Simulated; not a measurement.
# CrF6K2Na, r2SCAN: a self-consistent calculation at fixed positions

Program: an electronic-structure code (development build), plane waves with its own PAW datasets. The cell matches entry 1518171 of the Crystallography Open Database, at 0.975 times its volume per atom.

## Input

Lengths are in Å, energies in eV and positions fractional. Keys for the starting density, mixing and convergence are left out.

```yaml
crystal:
  lattice:
    - [0.0, 4.10298021, 4.10298021]
    - [4.10298021, 0.0, 4.10298021]
    - [4.10298021, 4.10298021, 0.0]
  atoms:
    - { symbol: Cr, position: [0.0, 0.0, 0.0] }
    - { symbol: F, position: [0.7707, 0.2293, 0.2293] }
    - { symbol: F, position: [0.2293, 0.7707, 0.2293] }
    - { symbol: F, position: [0.2293, 0.7707, 0.7707] }
    - { symbol: F, position: [0.7707, 0.2293, 0.7707] }
    - { symbol: F, position: [0.2293, 0.2293, 0.7707] }
    - { symbol: F, position: [0.7707, 0.7707, 0.2293] }
    - { symbol: K, position: [0.25, 0.25, 0.25] }
    - { symbol: K, position: [0.75, 0.75, 0.75] }
    - { symbol: Na, position: [0.5, 0.5, 0.5] }
kpoints:
  mp_grid: { grid: [4, 4, 4], shift: [0.0, 0.0, 0.0] }
magnetization:
  spin_polarized: false
scf:
  occupations: { method: gaussian, width: 0.0143 }
  lower_state_search: "off"
hamiltonian:
  pseudopotentials: { kind: paw }
  xc: r2scan
basis:
  ecutwfc: 500
```

## Result

- Free energy: -12825.8252 eV per cell, -1282.5825 eV per atom (its zero depends on the PAW datasets)
- Energy extrapolated to zero smearing: -12825.8217 eV per cell
- Valence electrons: 83
- k-points at the start of the run: 8
- Spin: not polarised

Electrons near each atom are the smooth valence density's integral over a sphere (radii in Å: Cr 1.40, F 0.96, K 1.40, Na 1.40). The spheres may overlap, only waves up to 11 Å⁻¹ are summed, and the values aren't ionic charges.

| Atom | Electrons |
|---|---|
| Cr 1 | 14.70 |
| F 2 | 6.77 |
| F 3 | 6.77 |
| F 4 | 6.77 |
| F 5 | 6.77 |
| F 6 | 6.77 |
| F 7 | 6.77 |
| K 8 | 7.82 |
| K 9 | 7.82 |
| Na 10 | 8.56 |

Long-wave Fourier components of the smooth valence density, as its integral over the cell times exp(-iG·r), in electrons:

| h k l | d, Å | Re | Im |
|---|---|---|---|
| 0 0 1 | 4.738 | 8.73 | 0.00 |
| 0 1 0 | 4.738 | 8.73 | 0.00 |
| 1 0 0 | 4.738 | 8.73 | 0.00 |
| 1 1 1 | 4.738 | 8.73 | 0.00 |
| 0 1 1 | 4.103 | 18.5 | 0.00 |
| 1 0 1 | 4.103 | 18.5 | 0.00 |
| 1 1 0 | 4.103 | 18.5 | 0.00 |
| 0 1 -1 | 2.901 | 15.3 | 0.00 |
| 1 0 -1 | 2.901 | 15.3 | 0.00 |
| 1 1 2 | 2.901 | 15.3 | 0.00 |
| 1 2 1 | 2.901 | 15.3 | 0.00 |
| 1 -1 0 | 2.901 | 15.3 | 0.00 |
| 2 1 1 | 2.901 | 15.3 | 0.00 |
| 0 1 2 | 2.474 | 0.77 | 0.00 |

This state isn't known to be the ground state.
